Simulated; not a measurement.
# PbS4Cd, a composed functional: a self-consistent calculation at fixed positions

Program: an electronic-structure code (development build), plane waves with its own PAW datasets. The cell is a known structure type with other elements put in, at an estimated volume. It was generated, and needn't be a real material.

## Input

Lengths are in Å, energies in eV and positions fractional. Keys for the starting density, mixing and convergence are left out.

```yaml
crystal:
  lattice:
    - [0.0, 0.0, 4.376416]
    - [5.80153, -5.80153, 2.188208]
    - [5.80153, 5.80153, -2.188208]
  atoms:
    - { symbol: Pb, position: [0.0, 0.0, 0.0] }
    - { symbol: S, position: [0.424, 0.014, 0.282] }
    - { symbol: S, position: [0.562, 0.282, 0.986] }
    - { symbol: S, position: [0.156, 0.986, 0.718] }
    - { symbol: S, position: [0.858, 0.718, 0.014] }
    - { symbol: Cd, position: [0.75, 0.5, 0.5] }
kpoints:
  mp_grid: { grid: [5, 3, 3], shift: [0.5, 0.5, 0.5] }
magnetization:
  spin_polarized: false
scf:
  occupations: { method: fermi_dirac }
  lower_state_search: "off"
hamiltonian:
  pseudopotentials: { kind: paw }
  xc:
    exchange: { pbe: { weight: 1.0, kappa: 1.004, mu: 0.1449 } }
    correlation: lyp
basis:
  ecutwfc: 420
```

## Result

- Free energy: -23504.6564 eV per cell, -3917.4427 eV per atom (its zero depends on the PAW datasets)
- Energy extrapolated to zero smearing: -23504.4066 eV per cell
- Valence electrons: 58
- k-points at the start of the run: 23
- Spin: not polarised

Electrons near each atom are the smooth valence density's integral over a sphere (radii in Å: Pb 1.40, S 1.32, Cd 1.40). The spheres may overlap, only waves up to 11 Å⁻¹ are summed, and the values aren't ionic charges.

| Atom | Electrons |
|---|---|
| Pb 1 | 11.92 |
| S 2 | 4.89 |
| S 3 | 4.89 |
| S 4 | 4.89 |
| S 5 | 4.89 |
| Cd 6 | 18.48 |

Long-wave Fourier components of the smooth valence density, as its integral over the cell times exp(-iG·r), in electrons:

| h k l | d, Å | Re | Im |
|---|---|---|---|
| 0 1 0 | 8.205 | 2.44 | 0.00 |
| 0 0 1 | 8.205 | 2.44 | 0.00 |
| 0 1 1 | 5.801 | 25.1 | 0.00 |
| 0 1 -1 | 5.801 | 25.1 | 0.00 |
| 0 2 0 | 4.102 | 25.7 | 0.00 |
| 0 0 2 | 4.102 | 25.7 | 0.00 |
| 1 0 0 | 4.095 | 7.15 | 15.3 |
| 1 0 -1 | 4.095 | 7.15 | -15.3 |
| 1 1 0 | 4.095 | 7.15 | -15.3 |
| 1 1 -1 | 4.095 | 7.15 | 15.3 |
| 0 1 2 | 3.669 | -12.4 | 0.00 |
| 0 1 -2 | 3.669 | -15.2 | 0.00 |
| 0 2 1 | 3.669 | -15.2 | 0.00 |
| 0 2 -1 | 3.669 | -12.4 | 0.00 |

This state isn't known to be the ground state.
